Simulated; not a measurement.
# Sr2TiO2Cl2, r2SCAN +U: a self-consistent calculation at fixed positions

Program: an electronic-structure code (development build), plane waves with its own PAW datasets. The cell is a known structure type with other elements put in, at an estimated volume. It was generated, and needn't be a real material.

## Input

Lengths are in Å, energies in eV and positions fractional. Keys for the starting density, mixing and convergence are left out.

```yaml
crystal:
  lattice:
    - [0.0, 4.008843, 0.0]
    - [4.008843, 0.0, 0.0]
    - [2.004422, 2.004422, -7.875486]
  atoms:
    - { symbol: Sr, position: [0.3922, 0.3922, 0.2156], spin: 0.0 }
    - { symbol: Sr, position: [0.6078, 0.6078, 0.7844], spin: 0.0 }
    - { symbol: Ti, position: [0.0, 0.0, 0.0], spin: 1.0 }
    - { symbol: O, position: [0.5, 0.0, 0.0], spin: 0.0 }
    - { symbol: O, position: [0.0, 0.5, 0.0], spin: 0.0 }
    - { symbol: Cl, position: [0.1832, 0.1832, 0.6336], spin: 0.0 }
    - { symbol: Cl, position: [0.8168, 0.8168, 0.3664], spin: 0.0 }
kpoints:
  mp_grid: { grid: [5, 5, 3], shift: [0.5, 0.5, 0.5] }
magnetization:
  spin_polarized: true
scf:
  occupations: { method: gaussian, width: 0.027 }
hamiltonian:
  pseudopotentials: { kind: paw }
  xc: r2scan
  hubbard:
    projectors: all-electron-ortho-atomic
    sites:
      - { species: Ti, l: d, u_eff: 6.91 }
      - { species: O, l: p, u_eff: 0.0 }
    v: [{ species: [Ti, O], l: [d, p], v: 0.56, r_cut: 2.405 }]
basis:
  ecutwfc: 500
```

## Result

- Free energy: -12929.8130 eV per cell, -1847.1161 eV per atom (its zero depends on the PAW datasets)
- Energy extrapolated to zero smearing: -12929.8130 eV per cell
- Valence electrons: 58
- k-points at the start of the run: 24
- Spin: collinear
- Total spin moment of the cell: about 2.0 μB

Electrons near each atom are the smooth valence density's integral over a sphere (radii in Å: Sr 1.40, Ti 1.40, O 0.95, Cl 1.28). The spheres may overlap, only waves up to 11 Å⁻¹ are summed, and the values aren't ionic charges. The spin moments are the program's own, from other spheres that don't overlap.

| Atom | Electrons | Spin moment, μB |
|---|---|---|
| Sr 1 | 8.06 | 0.01 |
| Sr 2 | 8.06 | 0.01 |
| Ti 3 | 11.55 | 1.26 |
| O 4 | 5.82 | 0.02 |
| O 5 | 5.82 | 0.02 |
| Cl 6 | 6.28 | 0.01 |
| Cl 7 | 6.28 | 0.01 |

Long-wave Fourier components of the smooth valence density, as its integral over the cell times exp(-iG·r), in electrons:

| h k l | d, Å | Re | Im |
|---|---|---|---|
| 0 0 1 | 7.875 | 17.9 | 0.00 |
| 0 0 2 | 3.938 | 7.36 | 0.00 |
| 0 1 0 | 3.885 | 3.19 | 0.00 |
| 1 0 0 | 3.885 | 3.19 | 0.00 |
| 0 1 1 | 3.885 | 3.19 | 0.00 |
| 1 0 1 | 3.885 | 3.19 | 0.00 |
| 0 1 -1 | 3.186 | 4.79 | 0.00 |
| 1 0 -1 | 3.186 | 4.79 | 0.00 |
| 0 1 2 | 3.186 | 4.79 | 0.00 |
| 1 0 2 | 3.186 | 4.79 | 0.00 |
| 1 1 1 | 2.835 | 13.3 | 0.00 |
| 1 -1 0 | 2.835 | 13.3 | 0.00 |
| 1 1 0 | 2.667 | -3.96 | 0.00 |
| 1 1 2 | 2.667 | -3.96 | 0.00 |

This state isn't known to be the ground state.
